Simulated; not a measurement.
# BaF8B2, a composed functional: a self-consistent calculation at fixed positions

Program: an electronic-structure code (development build), plane waves with its own PAW datasets. The cell is a known structure type with other elements put in, at an estimated volume, with no exact symmetry. It was generated, and needn't be a real material.

## Input

Lengths are in Å, energies in eV and positions fractional. Keys for the starting density, mixing and convergence are left out.

```yaml
crystal:
  lattice:
    - [0.05516478, 5.09651217, -0.05568758]
    - [6.12781073, -2.47941498, 0.11137818]
    - [1.68524786, 0.06860886, -4.46503938]
  atoms:
    - { symbol: Ba, position: [0.004218, 0.999887, 0.002662] }
    - { symbol: F, position: [0.599932, 0.199343, 0.075279] }
    - { symbol: F, position: [0.400579, 0.798097, 0.929896] }
    - { symbol: F, position: [0.767551, 0.541104, 0.148755] }
    - { symbol: F, position: [0.230562, 0.460816, 0.846035] }
    - { symbol: F, position: [0.389782, 0.23282, 0.470977] }
    - { symbol: F, position: [0.15523, 0.768105, 0.533393] }
    - { symbol: F, position: [0.614141, 0.773018, 0.532844] }
    - { symbol: F, position: [0.8466, 0.233118, 0.463052] }
    - { symbol: B, position: [0.652153, 0.304639, 0.292774] }
    - { symbol: B, position: [0.348674, 0.690595, 0.703428] }
kpoints:
  mp_grid: { grid: [4, 3, 4], shift: [0.5, 0.0, 0.0] }
magnetization:
  spin_polarized: false
scf:
  occupations: { method: cold, width: 0.29 }
  lower_state_search: "off"
hamiltonian:
  pseudopotentials: { kind: paw }
  xc:
    exchange: { pbe: { weight: 1.0, kappa: 0.688, mu: 0.1394 } }
    correlation: { pbe: { weight: 1.0, beta: 0.0794 } }
basis:
  ecutwfc: 420
```

## Result

- Free energy: -12576.3732 eV per cell, -1143.3067 eV per atom (its zero depends on the PAW datasets)
- Energy extrapolated to zero smearing: -12576.3732 eV per cell
- Valence electrons: 72
- k-points at the start of the run: 24
- Spin: not polarised

Electrons near each atom are the smooth valence density's integral over a sphere (radii in Å: Ba 1.40, F 0.96, B 1.15). The spheres may overlap, only waves up to 11 Å⁻¹ are summed, and the values aren't ionic charges.

| Atom | Electrons |
|---|---|
| Ba 1 | 7.28 |
| F 2 | 6.84 |
| F 3 | 6.81 |
| F 4 | 6.85 |
| F 5 | 6.87 |
| F 6 | 6.83 |
| F 7 | 6.81 |
| F 8 | 6.84 |
| F 9 | 6.81 |
| B 10 | 6.11 |
| B 11 | 6.12 |

Long-wave Fourier components of the smooth valence density, as its integral over the cell times exp(-iG·r), in electrons:

| h k l | d, Å | Re | Im |
|---|---|---|---|
| 0 1 0 | 5.788 | -0.21 | 0.07 |
| 1 0 0 | 4.686 | -7.52 | -0.05 |
| 1 -1 0 | 4.641 | -7.37 | 0.04 |
| 0 0 1 | 4.487 | -1.28 | -0.17 |
| 0 1 1 | 4.330 | -11.5 | -0.07 |
| 1 0 1 | 3.532 | 14.7 | -0.05 |
| 1 -1 -1 | 3.431 | 14.2 | -0.36 |
| 1 1 0 | 3.095 | 6.81 | 0.10 |
| 0 1 -1 | 3.076 | 7.00 | 0.43 |
| 1 -2 0 | 3.057 | 6.83 | -0.07 |
| 1 -1 1 | 3.054 | -14.7 | 0.04 |
| 1 0 -1 | 3.011 | -15.2 | 0.05 |
| 1 1 1 | 2.977 | -0.71 | -0.82 |
| 0 2 1 | 2.927 | 15.1 | -0.41 |

This state isn't known to be the ground state.
